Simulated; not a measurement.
# Cu7BSi8Sr4, r2SCAN: a self-consistent calculation at fixed positions

Program: an electronic-structure code (development build), plane waves with its own PAW datasets. The cell is a crystal's, with a point defect. It was generated, and needn't be a real material.

## Input

Lengths are in Å, energies in eV and positions fractional. Keys for the starting density, mixing and convergence are left out.

```yaml
crystal:
  lattice:
    - [-2.136866, 6.3573, 4.880059]
    - [6.271801, -2.306309, 5.057647]
    - [2.046553, 2.215997, -5.040079]
  atoms:
    - { symbol: Cu, position: [0.378142, 0.100877, 0.9707] }
    - { symbol: Cu, position: [0.381073, 0.615044, 0.467161] }
    - { symbol: Cu, position: [0.903577, 0.122319, 0.511669] }
    - { symbol: Cu, position: [0.881399, 0.620353, 0.045057] }
    - { symbol: B, position: [0.094981, 0.404979, 0.955831] }
    - { symbol: Cu, position: [0.166071, 0.929321, 0.540658] }
    - { symbol: Cu, position: [0.635788, 0.372626, 0.515689] }
    - { symbol: Cu, position: [0.62447, 0.892151, 0.055471] }
    - { symbol: Si, position: [0.201957, 0.204483, 0.66685] }
    - { symbol: Si, position: [0.205936, 0.672529, 0.131108] }
    - { symbol: Si, position: [0.65276, 0.184608, 0.079441] }
    - { symbol: Si, position: [0.728855, 0.676256, 0.609264] }
    - { symbol: Si, position: [0.295689, 0.332251, 0.342723] }
    - { symbol: Si, position: [0.324305, 0.779572, 0.811587] }
    - { symbol: Si, position: [0.811817, 0.300326, 0.88993] }
    - { symbol: Si, position: [0.825277, 0.81095, 0.410047] }
    - { symbol: Sr, position: [0.003087, 0.005494, 0.030432] }
    - { symbol: Sr, position: [0.982106, 0.524173, 0.533581] }
    - { symbol: Sr, position: [0.509966, 0.998639, 0.476042] }
    - { symbol: Sr, position: [0.50977, 0.454281, 0.989575] }
kpoints:
  mp_grid: { grid: [3, 3, 4], shift: [0.5, 0.0, 0.0] }
magnetization:
  spin_polarized: false
scf:
  occupations: { method: fermi_dirac }
  lower_state_search: "off"
hamiltonian:
  pseudopotentials: { kind: paw }
  xc: r2scan
basis:
  ecutwfc: 500
```

## Result

- Free energy: -65909.2697 eV per cell, -3295.4635 eV per atom (its zero depends on the PAW datasets)
- Energy extrapolated to zero smearing: -65909.1658 eV per cell
- Valence electrons: 208
- k-points at the start of the run: 19
- Spin: not polarised

Electrons near each atom are the smooth valence density's integral over a sphere (radii in Å: Cu 1.40, B 1.15, Si 1.40, Sr 1.40). The spheres may overlap, only waves up to 11 Å⁻¹ are summed, and the values aren't ionic charges.

| Atom | Electrons |
|---|---|
| Cu 1 | 18.92 |
| Cu 2 | 18.95 |
| Cu 3 | 18.60 |
| Cu 4 | 18.62 |
| B 5 | 2.47 |
| Cu 6 | 18.81 |
| Cu 7 | 18.62 |
| Cu 8 | 18.60 |
| Si 9 | 3.63 |
| Si 10 | 3.41 |
| Si 11 | 3.65 |
| Si 12 | 3.55 |
| Si 13 | 3.25 |
| Si 14 | 3.44 |
| Si 15 | 3.49 |
| Si 16 | 3.59 |
| Sr 17 | 8.08 |
| Sr 18 | 8.23 |
| Sr 19 | 8.14 |
| Sr 20 | 8.21 |

Long-wave Fourier components of the smooth valence density, as its integral over the cell times exp(-iG·r), in electrons:

| h k l | d, Å | Re | Im |
|---|---|---|---|
| 1 0 0 | 7.771 | -11.8 | 8.51 |
| 0 1 0 | 7.690 | 15.4 | 4.40 |
| 1 -1 0 | 6.032 | -2.03 | -19.1 |
| 0 1 -1 | 5.361 | -1.81 | 6.15 |
| 1 0 -1 | 5.194 | -18.6 | 7.13 |
| 0 0 1 | 5.138 | -15.8 | -2.32 |
| 1 1 0 | 5.034 | 11.2 | -9.61 |
| 1 1 -1 | 5.002 | -90.6 | 4.42 |
| 1 -1 1 | 3.993 | 14.4 | -15.8 |
| 0 2 -1 | 3.906 | -0.60 | -6.89 |
| 2 0 0 | 3.885 | 12.4 | 16.2 |
| 0 2 0 | 3.845 | 34.1 | -17.1 |
| 1 -1 -1 | 3.835 | -9.47 | -13.3 |
| 2 0 -1 | 3.796 | 4.22 | 13.5 |

This state isn't known to be the ground state.
